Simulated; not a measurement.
# YBr6LiCs2, r2SCAN: a self-consistent calculation at fixed positions

Program: an electronic-structure code (development build), plane waves with its own PAW datasets. The cell is a known structure type with other elements put in, at an estimated volume. It was generated, and needn't be a real material.

## Input

Lengths are in Å, energies in eV and positions fractional. Keys for the starting density, mixing and convergence are left out.

```yaml
crystal:
  lattice:
    - [0.0, 5.438955, 5.438955]
    - [5.438955, 0.0, 5.438955]
    - [5.438955, 5.438955, 0.0]
  atoms:
    - { symbol: "Y", position: [0.0, 0.0, 0.0] }
    - { symbol: Br, position: [0.74954, 0.25046, 0.25046] }
    - { symbol: Br, position: [0.25046, 0.74954, 0.25046] }
    - { symbol: Br, position: [0.25046, 0.74954, 0.74954] }
    - { symbol: Br, position: [0.74954, 0.25046, 0.74954] }
    - { symbol: Br, position: [0.25046, 0.25046, 0.74954] }
    - { symbol: Br, position: [0.74954, 0.74954, 0.25046] }
    - { symbol: Li, position: [0.5, 0.5, 0.5] }
    - { symbol: Cs, position: [0.25, 0.25, 0.25] }
    - { symbol: Cs, position: [0.75, 0.75, 0.75] }
kpoints:
  mp_grid: { grid: [3, 3, 3], shift: [0.0, 0.0, 0.0] }
magnetization:
  spin_polarized: false
scf:
  occupations: { method: fermi_dirac, width: 0.1085 }
  lower_state_search: "off"
hamiltonian:
  pseudopotentials: { kind: paw }
  xc: r2scan
basis:
  ecutwfc: 500
```

## Result

- Free energy: -32214.7020 eV per cell, -3221.4702 eV per atom (its zero depends on the PAW datasets)
- Energy extrapolated to zero smearing: -32214.7020 eV per cell
- Valence electrons: 74
- k-points at the start of the run: 4
- Spin: not polarised

Electrons near each atom are the smooth valence density's integral over a sphere (radii in Å: Y 1.40, Br 1.40, Li 1.40, Cs 1.40). The spheres may overlap, only waves up to 11 Å⁻¹ are summed, and the values aren't ionic charges.

| Atom | Electrons |
|---|---|
| Y 1 | 8.85 |
| Br 2 | 6.17 |
| Br 3 | 6.17 |
| Br 4 | 6.17 |
| Br 5 | 6.17 |
| Br 6 | 6.17 |
| Br 7 | 6.17 |
| Li 8 | 2.52 |
| Cs 9 | 6.68 |
| Cs 10 | 6.68 |

Long-wave Fourier components of the smooth valence density, as the integral over the cell of the density times exp(-iG·r), in electrons:

| h k l | d, Å | Re | Im |
|---|---|---|---|
| 0 0 1 | 6.280 | 6.22 | 0.00 |
| 0 1 0 | 6.280 | 6.22 | 0.00 |
| 1 0 0 | 6.280 | 6.22 | 0.00 |
| 1 1 1 | 6.280 | 6.22 | 0.00 |
| 0 1 1 | 5.439 | 9.13 | 0.00 |
| 1 0 1 | 5.439 | 9.13 | 0.00 |
| 1 1 0 | 5.439 | 9.13 | 0.00 |
| 0 1 -1 | 3.846 | 9.06 | 0.00 |
| 1 0 -1 | 3.846 | 9.06 | 0.00 |
| 1 1 2 | 3.846 | 9.06 | 0.00 |
| 1 2 1 | 3.846 | 9.06 | 0.00 |
| 1 -1 0 | 3.846 | 9.06 | 0.00 |
| 2 1 1 | 3.846 | 9.06 | 0.00 |
| 0 1 2 | 3.280 | 3.85 | 0.00 |

This state isn't known to be the ground state.
